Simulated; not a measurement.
# DyGe6Mn6, PBE: a self-consistent calculation at fixed positions

Program: an electronic-structure code (development build), plane waves with its own PAW datasets. The cell is disordered. It was generated, and needn't be a real material.

## Input

Lengths are in Å, energies in eV and positions fractional. Keys for the starting density, mixing and convergence are left out.

```yaml
crystal:
  lattice:
    - [5.904448, -0.596501, 0.073634]
    - [0.204157, 5.82378, 0.749082]
    - [0.59209, -0.268857, 5.766508]
  atoms:
    - { symbol: Dy, position: [0.190611, 0.633456, 0.209069] }
    - { symbol: Ge, position: [0.055377, 0.279764, 0.554103] }
    - { symbol: Ge, position: [0.381429, 0.910485, 0.82902] }
    - { symbol: Ge, position: [0.742197, 0.652421, 0.517627] }
    - { symbol: Ge, position: [0.444438, 0.529173, 0.807745] }
    - { symbol: Ge, position: [0.366554, 0.076462, 0.461885] }
    - { symbol: Ge, position: [0.335329, 0.222812, 0.085367] }
    - { symbol: Mn, position: [0.774231, 0.593539, 0.005579] }
    - { symbol: Mn, position: [0.009723, 0.044367, 0.938138] }
    - { symbol: Mn, position: [0.608682, 0.942043, 0.14696] }
    - { symbol: Mn, position: [0.097302, 0.659954, 0.690878] }
    - { symbol: Mn, position: [0.731175, 0.29126, 0.337362] }
    - { symbol: Mn, position: [0.678175, 0.213454, 0.773761] }
kpoints:
  mp_grid: { grid: [3, 3, 3], shift: [0.5, 0.0, 0.0] }
magnetization:
  spin_polarized: false
scf:
  occupations: { method: fermi_dirac }
  lower_state_search: "off"
hamiltonian:
  pseudopotentials: { kind: paw }
  xc: pbe
basis:
  ecutwfc: 420
```

## Result

- Free energy: -59756.6452 eV per cell, -4596.6650 eV per atom (its zero depends on the PAW datasets)
- Energy extrapolated to zero smearing: -59756.0611 eV per cell
- Valence electrons: 194
- k-points at the start of the run: 14
- Spin: not polarised

Electrons near each atom are the smooth valence density's integral over a sphere (radii in Å: Dy 1.40, Ge 1.40, Mn 1.40). The spheres may overlap, only waves up to 11 Å⁻¹ are summed, and the values aren't ionic charges.

| Atom | Electrons |
|---|---|
| Dy 1 | 18.16 |
| Ge 2 | 13.40 |
| Ge 3 | 13.76 |
| Ge 4 | 13.10 |
| Ge 5 | 13.69 |
| Ge 6 | 13.50 |
| Ge 7 | 13.57 |
| Mn 8 | 14.57 |
| Mn 9 | 14.59 |
| Mn 10 | 14.85 |
| Mn 11 | 14.82 |
| Mn 12 | 14.69 |
| Mn 13 | 14.87 |

Long-wave Fourier components of the smooth valence density, as its integral over the cell times exp(-iG·r), in electrons:

| h k l | d, Å | Re | Im |
|---|---|---|---|
| 1 0 0 | 5.877 | -9.47 | -1.82 |
| 0 1 0 | 5.838 | -2.89 | -4.51 |
| 0 0 1 | 5.737 | 13.4 | 10.3 |
| 1 0 1 | 4.388 | -7.33 | 0.47 |
| 1 -1 0 | 4.305 | -22.6 | -13.9 |
| 0 1 1 | 4.296 | 7.15 | 8.59 |
| 1 1 0 | 3.996 | -6.77 | -2.85 |
| 0 1 -1 | 3.915 | 13.6 | 11.9 |
| 1 0 -1 | 3.871 | -12.0 | -5.47 |
| 1 1 1 | 3.534 | 18.5 | 27.2 |
| 1 -1 1 | 3.482 | 15.5 | 10.3 |
| 1 -1 -1 | 3.406 | 10.8 | -3.53 |
| 1 1 -1 | 3.073 | 0.45 | -9.16 |
| 2 0 0 | 2.938 | -19.1 | -10.4 |

This state isn't known to be the ground state.
